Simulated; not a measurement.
# Se2Bi2Hg2, a composed functional: a self-consistent calculation at fixed positions

Program: an electronic-structure code (development build), plane waves with its own PAW datasets. The cell is a known structure type with other elements put in, at an estimated volume. It was generated, and needn't be a real material.

## Input

Lengths are in Å, energies in eV and positions fractional. Keys for the starting density, mixing and convergence are left out.

```yaml
crystal:
  lattice:
    - [4.56765, 0.0, 0.0]
    - [0.0, 4.56765, 0.0]
    - [0.0, 0.0, 7.597896]
  atoms:
    - { symbol: Se, position: [0.25, 0.25, 0.723] }
    - { symbol: Se, position: [0.75, 0.75, 0.277] }
    - { symbol: Bi, position: [0.25, 0.25, 0.151] }
    - { symbol: Bi, position: [0.75, 0.75, 0.849] }
    - { symbol: Hg, position: [0.75, 0.25, 0.5] }
    - { symbol: Hg, position: [0.25, 0.75, 0.5] }
kpoints:
  mp_grid: { grid: [4, 4, 3], shift: [0.5, 0.5, 0.5] }
magnetization:
  spin_polarized: false
scf:
  occupations: { method: gaussian, width: 0.0672 }
  lower_state_search: "off"
hamiltonian:
  pseudopotentials: { kind: paw }
  xc: { exchange: r2scan, correlation: pbesol }
basis:
  ecutwfc: 500
```

## Result

- Free energy: -63501.2209 eV per cell, -10583.5368 eV per atom (its zero depends on the PAW datasets)
- Energy extrapolated to zero smearing: -63501.2156 eV per cell
- Valence electrons: 102
- k-points at the start of the run: 6
- Spin: not polarised

Electrons near each atom are the smooth valence density's integral over a sphere (radii in Å: Se 1.40, Bi 1.40, Hg 1.40). The spheres may overlap, only waves up to 11 Å⁻¹ are summed, and the values aren't ionic charges.

| Atom | Electrons |
|---|---|
| Se 1 | 14.92 |
| Se 2 | 14.92 |
| Bi 3 | 12.60 |
| Bi 4 | 12.60 |
| Hg 5 | 18.60 |
| Hg 6 | 18.60 |

Long-wave Fourier components of the smooth valence density, as its integral over the cell times exp(-iG·r), in electrons:

| h k l | d, Å | Re | Im |
|---|---|---|---|
| 0 0 1 | 7.598 | -26.4 | 0.00 |
| 0 1 1 | 3.915 | 8.64 | 0.00 |
| 0 1 -1 | 3.915 | -8.64 | 0.00 |
| 1 0 1 | 3.915 | 8.64 | 0.00 |
| 1 0 -1 | 3.915 | -8.64 | 0.00 |
| 0 0 2 | 3.799 | -0.11 | 0.00 |
| 1 1 0 | 3.230 | -13.1 | 0.00 |
| 1 -1 0 | 3.230 | 13.1 | 0.00 |
| 1 1 1 | 2.972 | -30.2 | 0.00 |
| 1 1 -1 | 2.972 | -30.2 | 0.00 |
| 1 -1 1 | 2.972 | 30.2 | 0.00 |
| 1 -1 -1 | 2.972 | 30.2 | 0.00 |
| 0 1 2 | 2.921 | -21.5 | 0.00 |
| 0 1 -2 | 2.921 | 21.5 | 0.00 |

This state isn't known to be the ground state.
